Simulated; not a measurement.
# Nb6Mn6Ge6, PBE: a self-consistent calculation at fixed positions

Program: an electronic-structure code (development build), plane waves with its own PAW datasets. The cell is a slab in vacuum. It was generated, and needn't be a real material.

## Input

Lengths are in Å, energies in eV and positions fractional. Keys for the starting density, mixing and convergence are left out.

```yaml
crystal:
  lattice:
    - [6.742986, 0.0, 0.0]
    - [3.379901, -5.848549, 0.0]
    - [0.0, 0.0, 19.529232]
  atoms:
    - { symbol: Nb, position: [0.004441, 0.5781, 0.045573] }
    - { symbol: Nb, position: [0.02399, 0.566183, 0.238926] }
    - { symbol: Nb, position: [0.43933, 0.969779, 0.051654] }
    - { symbol: Nb, position: [0.464011, 0.947686, 0.238865] }
    - { symbol: Nb, position: [0.57472, 0.393062, 0.045608] }
    - { symbol: Nb, position: [0.62315, 0.398544, 0.238128] }
    - { symbol: Mn, position: [0.021784, 0.213724, 0.143867] }
    - { symbol: Mn, position: [0.031648, 0.210253, 0.341614] }
    - { symbol: Mn, position: [0.772041, 0.968939, 0.146] }
    - { symbol: Mn, position: [0.793548, 0.94111, 0.343962] }
    - { symbol: Mn, position: [0.271609, 0.715416, 0.137724] }
    - { symbol: Mn, position: [0.315361, 0.693121, 0.335452] }
    - { symbol: Ge, position: [0.671308, 0.648493, 0.139397] }
    - { symbol: Ge, position: [0.720173, 0.606975, 0.340719] }
    - { symbol: Ge, position: [0.338721, 0.309494, 0.143688] }
    - { symbol: Ge, position: [0.371357, 0.283246, 0.333778] }
    - { symbol: Ge, position: [0.027323, 0.974373, 0.051938] }
    - { symbol: Ge, position: [0.030625, 0.951968, 0.249747] }
kpoints:
  mp_grid: { grid: [3, 3, 1], shift: [0.5, 0.5, 0.0] }
magnetization:
  spin_polarized: false
scf:
  occupations: { method: fermi_dirac }
  lower_state_search: "off"
hamiltonian:
  pseudopotentials: { kind: paw }
  xc: pbe
basis:
  ecutwfc: 420
```

## Result

- Free energy: -76465.3065 eV per cell, -4248.0726 eV per atom (its zero depends on the PAW datasets)
- Energy extrapolated to zero smearing: -76464.7300 eV per cell
- Valence electrons: 252
- k-points at the start of the run: 5
- Spin: not polarised

Electrons near each atom are the smooth valence density's integral over a sphere (radii in Å: Nb 1.40, Mn 1.40, Ge 1.40). The spheres may overlap, only waves up to 11 Å⁻¹ are summed, and the values aren't ionic charges.

| Atom | Electrons |
|---|---|
| Nb 1 | 10.99 |
| Nb 2 | 11.15 |
| Nb 3 | 11.09 |
| Nb 4 | 11.12 |
| Nb 5 | 10.99 |
| Nb 6 | 11.11 |
| Mn 7 | 14.48 |
| Mn 8 | 14.27 |
| Mn 9 | 14.53 |
| Mn 10 | 14.26 |
| Mn 11 | 14.63 |
| Mn 12 | 14.32 |
| Ge 13 | 13.38 |
| Ge 14 | 13.11 |
| Ge 15 | 13.28 |
| Ge 16 | 12.98 |
| Ge 17 | 13.15 |
| Ge 18 | 13.26 |

Long-wave Fourier components of the smooth valence density, as its integral over the cell times exp(-iG·r), in electrons:

| h k l | d, Å | Re | Im |
|---|---|---|---|
| 0 0 1 | 19.529 | 59.3 | -185 |
| 0 0 2 | 9.765 | -54.3 | -39.3 |
| 0 0 3 | 6.510 | 27.0 | -28.2 |
| 0 1 0 | 5.848 | 8.84 | 8.62 |
| 1 1 0 | 5.846 | 10.6 | -0.12 |
| 1 0 0 | 5.838 | 9.59 | -0.75 |
| 0 1 1 | 5.603 | 10.9 | -2.52 |
| 0 1 -1 | 5.603 | -1.42 | 9.44 |
| 1 1 1 | 5.600 | 4.47 | -5.05 |
| 1 1 -1 | 5.600 | 5.98 | 9.04 |
| 1 0 1 | 5.594 | 2.36 | -10.6 |
| 1 0 -1 | 5.594 | 2.42 | 2.83 |
| 0 1 2 | 5.017 | 2.45 | -6.44 |
| 0 1 -2 | 5.017 | -3.17 | 2.96 |

This state isn't known to be the ground state.
